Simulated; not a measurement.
# AgNiZr2F11, a composed functional: a self-consistent calculation at fixed positions

Program: an electronic-structure code (development build), plane waves with its own PAW datasets. The cell is a crystal's, with a point defect. It was generated, and needn't be a real material.

## Input

Lengths are in Å, energies in eV and positions fractional. Keys for the starting density, mixing and convergence are left out.

```yaml
crystal:
  lattice:
    - [4.37125, 3.326813, 0.097113]
    - [4.562892, -3.585264, 0.082744]
    - [3.244556, -0.112741, -6.866124]
  atoms:
    - { symbol: Ag, position: [0.999987, 0.007047, 0.99702] }
    - { symbol: Ni, position: [0.000696, 0.001374, 0.494103] }
    - { symbol: Zr, position: [0.497741, 0.504869, 0.766599] }
    - { symbol: Zr, position: [0.500659, 0.490222, 0.234156] }
    - { symbol: F, position: [0.491428, 0.500302, 0.497446] }
    - { symbol: F, position: [0.325563, 0.675368, 0.00101] }
    - { symbol: F, position: [0.675092, 0.338202, 0.00809] }
    - { symbol: F, position: [0.244162, 0.240367, 0.345994] }
    - { symbol: F, position: [0.751348, 0.741116, 0.653666] }
    - { symbol: F, position: [0.273364, 0.261941, 0.89375] }
    - { symbol: F, position: [0.733395, 0.739872, 0.107933] }
    - { symbol: F, position: [0.223096, 0.820191, 0.681867] }
    - { symbol: F, position: [0.18418, 0.773771, 0.311953] }
    - { symbol: F, position: [0.786736, 0.178461, 0.317675] }
    - { symbol: F, position: [0.811642, 0.220269, 0.677599] }
kpoints:
  mp_grid: { grid: [4, 4, 3], shift: [0.5, 0.0, 0.0] }
magnetization:
  spin_polarized: false
scf:
  occupations: { method: fermi_dirac }
  lower_state_search: "off"
hamiltonian:
  pseudopotentials: { kind: paw }
  xc:
    exchange: { pbe: { weight: 1.0, kappa: 0.93, mu: 0.1992 } }
    correlation: { pbe: { weight: 1.0, beta: 0.0714 } }
basis:
  ecutwfc: 420
```

## Result

- Free energy: -30633.7458 eV per cell, -2042.2497 eV per atom (its zero depends on the PAW datasets)
- Energy extrapolated to zero smearing: -30633.6098 eV per cell
- Valence electrons: 138
- k-points at the start of the run: 24
- Spin: not polarised

Electrons near each atom are the smooth valence density's integral over a sphere (radii in Å: Ag 1.40, Ni 1.38, Zr 1.40, F 0.96). The spheres may overlap, only waves up to 11 Å⁻¹ are summed, and the values aren't ionic charges.

| Atom | Electrons |
|---|---|
| Ag 1 | 17.96 |
| Ni 2 | 17.55 |
| Zr 3 | 10.37 |
| Zr 4 | 10.37 |
| F 5 | 6.80 |
| F 6 | 6.76 |
| F 7 | 6.78 |
| F 8 | 6.73 |
| F 9 | 6.73 |
| F 10 | 6.77 |
| F 11 | 6.74 |
| F 12 | 6.71 |
| F 13 | 6.70 |
| F 14 | 6.73 |
| F 15 | 6.70 |

Long-wave Fourier components of the smooth valence density, as its integral over the cell times exp(-iG·r), in electrons:

| h k l | d, Å | Re | Im |
|---|---|---|---|
| 0 0 1 | 6.930 | 1.10 | -1.07 |
| 0 1 0 | 5.400 | 8.74 | -0.74 |
| 1 0 0 | 5.144 | 8.65 | -0.46 |
| 0 1 1 | 4.975 | -7.80 | -0.53 |
| 1 0 1 | 4.746 | -7.04 | -0.83 |
| 1 1 1 | 4.379 | -0.38 | -1.29 |
| 1 1 0 | 4.074 | 63.1 | -1.30 |
| 0 1 -1 | 3.784 | -2.80 | 0.49 |
| 1 0 -1 | 3.705 | -3.82 | 0.89 |
| 0 0 2 | 3.465 | 15.4 | 0.58 |
| 1 -1 0 | 3.452 | 44.8 | 0.30 |
| 1 1 2 | 3.416 | 12.9 | -0.31 |
| 0 1 2 | 3.368 | 45.0 | 1.08 |
| 1 0 2 | 3.285 | 45.7 | 1.78 |

This state isn't known to be the ground state.
